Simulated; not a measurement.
# B8Os6Sc2, LDA: a self-consistent calculation at fixed positions

Program: an electronic-structure code (development build), plane waves with its own PAW datasets. The cell is strained, with displaced atoms. It was generated, and needn't be a real material.

## Input

Lengths are in Å, energies in eV and positions fractional. Keys for the starting density, mixing and convergence are left out.

```yaml
crystal:
  lattice:
    - [2.994528, 0.009075, 0.008048]
    - [1.47912, -5.9789, 0.009639]
    - [-0.026784, 0.009347, -9.9783]
  atoms:
    - { symbol: B, position: [0.738608, 0.695669, 0.738173] }
    - { symbol: B, position: [0.373021, 0.272416, 0.230308] }
    - { symbol: Os, position: [0.250035, 0.601082, 0.389894] }
    - { symbol: Os, position: [0.781069, 0.427912, 0.894842] }
    - { symbol: Os, position: [0.76881, 0.405514, 0.607999] }
    - { symbol: Os, position: [0.21364, 0.573824, 0.098263] }
    - { symbol: B, position: [0.358442, 0.242298, 0.752849] }
    - { symbol: B, position: [0.669487, 0.747014, 0.269292] }
    - { symbol: Sc, position: [0.509491, 0.988435, 0.991175] }
    - { symbol: Sc, position: [0.525677, 0.990057, 0.49517] }
    - { symbol: B, position: [0.053686, 0.662592, 0.873095] }
    - { symbol: B, position: [0.824754, 0.352591, 0.387103] }
    - { symbol: B, position: [0.904213, 0.258112, 0.11984] }
    - { symbol: B, position: [0.172695, 0.65536, 0.62831] }
    - { symbol: Os, position: [0.968677, 0.008437, 0.757682] }
    - { symbol: Os, position: [0.995129, 0.032897, 0.283134] }
kpoints:
  mp_grid: { grid: [6, 3, 2], shift: [0.0, 0.0, 0.0] }
magnetization:
  spin_polarized: false
scf:
  occupations: { method: fermi_dirac, width: 0.0143 }
  lower_state_search: "off"
hamiltonian:
  pseudopotentials: { kind: paw }
  xc: lda
basis:
  ecutwfc: 420
```

## Result

- Free energy: -72088.7642 eV per cell, -4505.5478 eV per atom (its zero depends on the PAW datasets)
- Energy extrapolated to zero smearing: -72088.7634 eV per cell
- Valence electrons: 142
- k-points at the start of the run: 20
- Spin: not polarised

Electrons near each atom are the smooth valence density's integral over a sphere (radii in Å: B 1.15, Os 1.40, Sc 1.40). The spheres may overlap, only waves up to 11 Å⁻¹ are summed, and the values aren't ionic charges.

| Atom | Electrons |
|---|---|
| B 1 | 3.47 |
| B 2 | 3.27 |
| Os 3 | 15.41 |
| Os 4 | 15.42 |
| Os 5 | 15.32 |
| Os 6 | 14.96 |
| B 7 | 3.34 |
| B 8 | 3.14 |
| Sc 9 | 9.73 |
| Sc 10 | 9.87 |
| B 11 | 3.64 |
| B 12 | 3.23 |
| B 13 | 3.11 |
| B 14 | 3.26 |
| Os 15 | 15.33 |
| Os 16 | 15.50 |

Long-wave Fourier components of the smooth valence density, as its integral over the cell times exp(-iG·r), in electrons:

| h k l | d, Å | Re | Im |
|---|---|---|---|
| 0 0 1 | 9.978 | -1.79 | 1.24 |
| 0 1 0 | 5.983 | -6.56 | -2.09 |
| 0 1 -1 | 5.136 | -12.3 | 0.50 |
| 0 1 1 | 5.127 | 5.80 | -1.23 |
| 0 0 2 | 4.989 | -3.08 | 8.12 |
| 0 1 -2 | 3.835 | -11.3 | -2.24 |
| 0 1 2 | 3.828 | -17.9 | 9.73 |
| 0 0 3 | 3.326 | 7.03 | -2.17 |
| 0 2 0 | 2.992 | 39.1 | -5.19 |
| 0 1 -3 | 2.909 | -11.8 | 2.72 |
| 1 0 0 | 2.909 | 11.2 | 4.26 |
| 0 1 3 | 2.905 | 15.5 | -0.01 |
| 1 1 0 | 2.901 | 16.1 | 0.37 |
| 0 2 -1 | 2.867 | 19.1 | -2.36 |

This state isn't known to be the ground state.
